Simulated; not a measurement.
# BrO4H4, B3LYP: a self-consistent calculation at fixed positions

Program: an electronic-structure code (development build), plane waves with its own PAW datasets. The system is an isolated atom, molecule or cluster in a periodic box.

## Input

Lengths are in Å, energies in eV and positions fractional. Keys for the starting density, mixing and convergence are left out.

```yaml
crystal:
  lattice:
    - [12.21281, 0.0, 0.0]
    - [0.0, 12.21281, 0.0]
    - [0.0, 0.0, 12.21281]
  atoms:
    - { symbol: Br, position: [0.5, 0.5, 0.5], spin: 1.0 }
    - { symbol: O, position: [0.586059612, 0.586059612, 0.586059612] }
    - { symbol: H, position: [0.576025486, 0.576025486, 0.664275073] }
    - { symbol: O, position: [0.586059612, 0.413940388, 0.413940388] }
    - { symbol: H, position: [0.634858544, 0.365141456, 0.453391043] }
    - { symbol: O, position: [0.413940388, 0.586059612, 0.413940388] }
    - { symbol: H, position: [0.365141456, 0.634858544, 0.453391043] }
    - { symbol: O, position: [0.413940388, 0.413940388, 0.586059612] }
    - { symbol: H, position: [0.423974514, 0.423974514, 0.664275073] }
kpoints:
  mp_grid: { grid: [1, 1, 1], shift: [0, 0, 0] }
magnetization:
  spin_polarized: true
scf:
  occupations: { method: fermi_dirac }
hamiltonian:
  pseudopotentials: { kind: paw }
  xc: b3lyp
basis:
  ecutwfc: 420
```

## Result

- Free energy: -5123.4311 eV per cell, -569.2701 eV per atom (its zero depends on the PAW datasets)
- Energy extrapolated to zero smearing: -5123.4310 eV per cell
- Valence electrons: 35
- k-points at the start of the run: 1
- Spin: collinear
- Total spin moment of the cell: about 1.0 μB

Electrons near each atom are the smooth valence density's integral over a sphere (radii in Å: Br 1.40, O 0.95, H 0.66). The spheres may overlap, only waves up to 11 Å⁻¹ are summed, and the values aren't ionic charges. The spin moments are the program's own, from other spheres that don't overlap.

| Atom | Electrons | Spin moment, μB |
|---|---|---|
| Br 1 | 7.33 | 0.21 |
| O 2 | 5.86 | 0.08 |
| H 3 | 1.03 | 0.00 |
| O 4 | 5.85 | 0.01 |
| H 5 | 1.04 | 0.01 |
| O 6 | 5.85 | 0.01 |
| H 7 | 1.04 | 0.01 |
| O 8 | 5.86 | 0.08 |
| H 9 | 1.03 | 0.00 |

Long-wave Fourier components of the smooth valence density, as its integral over the cell times exp(-iG·r), in electrons:

| h k l | d, Å | Re | Im |
|---|---|---|---|
| 0 0 1 | 12.213 | -29.6 | 0.79 |
| 0 1 0 | 12.213 | -29.7 | 0.00 |
| 1 0 0 | 12.213 | -29.7 | 0.00 |
| 0 1 1 | 8.636 | 25.2 | -0.77 |
| 0 1 -1 | 8.636 | 25.2 | 0.77 |
| 1 0 1 | 8.636 | 25.2 | -0.77 |
| 1 0 -1 | 8.636 | 25.2 | 0.77 |
| 1 1 0 | 8.636 | 25.8 | 0.00 |
| 1 -1 0 | 8.636 | 24.9 | 0.00 |
| 1 1 1 | 7.051 | -22.1 | -3.05 |
| 1 1 -1 | 7.051 | -22.1 | 3.05 |
| 1 -1 1 | 7.051 | -21.0 | 4.50 |
| 1 -1 -1 | 7.051 | -21.0 | -4.50 |
| 0 0 2 | 6.106 | 16.5 | -0.54 |

This state isn't known to be the ground state.
